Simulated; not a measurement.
# Ba2Te2, PBE with spin-orbit coupling: a self-consistent calculation at fixed positions

Program: an electronic-structure code (development build), plane waves with its own PAW datasets. The cell is strained, with displaced atoms. It was generated, and needn't be a real material.

## Input

Lengths are in Å, energies in eV and positions fractional. Keys for the starting density, mixing and convergence are left out.

```yaml
crystal:
  lattice:
    - [-3.572915, 7.073981, 3.473262]
    - [3.389187, -0.082864, 3.455263]
    - [3.394297, 3.491668, -0.087973]
  atoms:
    - { symbol: Ba, position: [0.989264, 0.02713, 0.039026] }
    - { symbol: Ba, position: [0.505381, 0.43144, 0.104167] }
    - { symbol: Te, position: [0.266032, 0.667091, 0.482634] }
    - { symbol: Te, position: [0.750021, 0.234429, 0.475039] }
kpoints:
  mp_grid: { grid: [3, 4, 5], shift: [0.5, 0.5, 0.0] }
magnetization:
  noncollinear: true
  spin_orbit: true
scf:
  occupations: { method: cold, width: 0.0118 }
hamiltonian:
  pseudopotentials: { kind: paw_fr }
  xc: pbe
basis:
  ecutwfc: 420
```

## Result

- Free energy: -25880.1050 eV per cell, -6470.0262 eV per atom (its zero depends on the PAW datasets)
- Energy extrapolated to zero smearing: -25880.1050 eV per cell
- Valence electrons: 52
- k-points at the start of the run: 30
- Spin: spinor wavefunctions, with every site's spin moment under 0.01 μB

Electrons near each atom are the smooth valence density's integral over a sphere (radii in Å: Ba 1.40, Te 1.40). The spheres may overlap, only waves up to 11 Å⁻¹ are summed, and the values aren't ionic charges.

| Atom | Electrons |
|---|---|
| Ba 1 | 7.37 |
| Ba 2 | 7.42 |
| Te 3 | 14.24 |
| Te 4 | 14.27 |

Long-wave Fourier components of the smooth valence density, as its integral over the cell times exp(-iG·r), in electrons:

| h k l | d, Å | Re | Im |
|---|---|---|---|
| 1 0 0 | 8.145 | -1.53 | 0.89 |
| 1 0 1 | 4.255 | 2.97 | 2.69 |
| 0 1 0 | 4.222 | -4.46 | -4.79 |
| 0 1 1 | 4.095 | 3.67 | 0.94 |
| 2 0 0 | 4.073 | -12.9 | 2.73 |
| 0 0 1 | 4.065 | -14.1 | -7.66 |
| 1 -1 0 | 4.056 | -11.5 | 6.92 |
| 1 1 1 | 3.930 | -11.5 | -11.8 |
| 2 0 1 | 3.534 | 29.2 | -2.71 |
| 1 1 0 | 3.502 | 28.9 | 6.69 |
| 1 -1 -1 | 3.436 | 26.0 | -7.01 |
| 2 -1 0 | 3.234 | 5.96 | 0.59 |
| 1 0 -1 | 3.228 | 1.00 | -1.20 |
| 2 1 1 | 3.163 | -1.60 | -0.55 |

This state isn't known to be the ground state.
